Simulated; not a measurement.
# SnTmPd2, PBE: a self-consistent calculation at fixed positions

Program: an electronic-structure code (development build), plane waves with its own PAW datasets. The cell matches entry 1522425 of the Crystallography Open Database, at 0.988 times its volume per atom.

## Input

Lengths are in Å, energies in eV and positions fractional. Keys for the starting density, mixing and convergence are left out.

```yaml
crystal:
  lattice:
    - [0.0, 3.35690519, 3.35690519]
    - [3.35690519, 0.0, 3.35690519]
    - [3.35690519, 3.35690519, 0.0]
  atoms:
    - { symbol: Sn, position: [0.0, 0.0, 0.0] }
    - { symbol: Tm, position: [0.5, 0.5, 0.5], spin: 2, spin_axis: [0.70711, 0.70711, 0.0] }
    - { symbol: Pd, position: [0.25, 0.25, 0.25], spin: -1, spin_axis: [0.70711, 0.70711, 0.0] }
    - { symbol: Pd, position: [0.75, 0.75, 0.75], spin: 1, spin_axis: [0.70711, 0.70711, 0.0] }
kpoints:
  mp_grid: { grid: [5, 5, 5], shift: [0.0, 0.0, 0.0] }
magnetization:
  noncollinear: true
  spin_orbit: false
scf:
  occupations: { method: fermi_dirac, width: 0.1261 }
hamiltonian:
  pseudopotentials: { kind: paw }
  xc: pbe
basis:
  ecutwfc: 420
```

## Result

- Free energy: -32884.7314 eV per cell, -8221.1828 eV per atom (its zero depends on the PAW datasets)
- Energy extrapolated to zero smearing: -32884.5425 eV per cell
- Valence electrons: 73
- k-points at the start of the run: 125 (the crystal's symmetry wasn't imposed)
- Spin: spinor wavefunctions
- Total spin moment of the cell: about (1.1, 1.1, 0.0) μB

Electrons near each atom are the smooth valence density's integral over a sphere (radii in Å: Sn 1.40, Tm 1.40, Pd 1.40). The spheres may overlap, only waves up to 11 Å⁻¹ are summed, and the values aren't ionic charges. The spin moments are the program's own, under a smooth weight round each atom that overlaps its neighbours', so an atom can show some of a neighbour's spin and they needn't add up to the total.

| Atom | Electrons | Spin moment (x, y, z), μB |
|---|---|---|
| Sn 1 | 12.30 | 0.00, 0.00, 0.00 |
| Tm 2 | 20.95 | 1.01, 1.01, 0.00 |
| Pd 3 | 17.34 | 0.00, 0.00, 0.00 |
| Pd 4 | 17.34 | 0.00, 0.00, 0.00 |

Long-wave Fourier components of the smooth valence density, as its integral over the cell times exp(-iG·r), in electrons:

| h k l | d, Å | Re | Im |
|---|---|---|---|
| 1 1 1 | 3.876 | -8.03 | 0.00 |
| 0 0 1 | 3.876 | -8.03 | 0.00 |
| 0 1 0 | 3.876 | -8.03 | 0.00 |
| 1 0 0 | 3.876 | -8.03 | 0.00 |
| 0 1 1 | 3.357 | 0.30 | 0.00 |
| 1 0 1 | 3.357 | 0.30 | 0.00 |
| 1 1 0 | 3.357 | 0.30 | 0.00 |
| 1 2 1 | 2.374 | 38.4 | 0.00 |
| 2 1 1 | 2.374 | 38.4 | 0.00 |
| 0 1 -1 | 2.374 | 38.4 | 0.00 |
| 1 0 -1 | 2.374 | 38.4 | 0.00 |
| 1 1 2 | 2.374 | 38.4 | 0.00 |
| 1 -1 0 | 2.374 | 38.4 | 0.00 |
| 0 1 2 | 2.024 | -6.44 | 0.00 |

This state isn't known to be the ground state. An open f shell has many self-consistent states, and a run often ends in a higher one.
